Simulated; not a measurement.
# Be, a composed functional: a self-consistent calculation at fixed positions

Program: an electronic-structure code (development build), plane waves with its own PAW datasets. The cell is a known structure type with other elements put in, then strained and with its atoms displaced. It was generated, and needn't be a real material.

## Input

Lengths are in Å, energies in eV and positions fractional. Keys for the starting density, mixing and convergence are left out.

```yaml
crystal:
  lattice:
    - [-0.009615, 2.137008, 0.020823]
    - [2.203153, -0.009615, -0.015818]
    - [1.108814, 1.04784, -1.664883]
  atoms:
    - { symbol: Be, position: [0.090425, 0.171102, 0.914756] }
kpoints:
  mp_grid: { grid: [10, 10, 10], shift: [0.5, 0.0, 0.0] }
magnetization:
  spin_polarized: false
scf:
  occupations: { method: methfessel_paxton, width: 0.0303 }
  lower_state_search: "off"
hamiltonian:
  pseudopotentials: { kind: paw }
  xc:
    exchange: { pbe: { weight: 1.0, kappa: 1.059, mu: 0.1038 } }
    correlation: lda
basis:
  ecutwfc: 420
```

## Result

- Free energy: -92.3125 eV per cell, -92.3125 eV per atom (its zero depends on the PAW datasets)
- Energy extrapolated to zero smearing: -92.3125 eV per cell
- Valence electrons: 2
- k-points at the start of the run: 500
- Spin: not polarised

Electrons near each atom are the smooth valence density's integral over a sphere (radii in Å: Be 1.31). The spheres may overlap, only waves up to 11 Å⁻¹ are summed, and the values aren't ionic charges.

| Atom | Electrons |
|---|---|
| Be 1 | 2.41 |

Long-wave Fourier components of the smooth valence density, as its integral over the cell times exp(-iG·r), in electrons:

| h k l | d, Å | Re | Im |
|---|---|---|---|
| 1 0 0 | 1.815 | -0.02 | 0.01 |
| 1 0 1 | 1.784 | -0.04 | 0.00 |
| 0 0 1 | 1.667 | -0.04 | -0.02 |
| 1 -1 0 | 1.540 | -0.05 | -0.03 |
| 1 1 1 | 1.527 | -0.03 | 0.06 |
| 1 -1 -1 | 1.145 | -0.03 | 0.00 |
| 1 1 0 | 1.128 | 0.00 | 0.03 |
| 1 1 2 | 1.124 | -0.02 | 0.01 |
| 1 -1 1 | 1.118 | -0.01 | -0.02 |
| 0 2 1 | 1.101 | 0.00 | 0.02 |
| 2 0 1 | 1.068 | -0.02 | 0.01 |

This state isn't known to be the ground state.
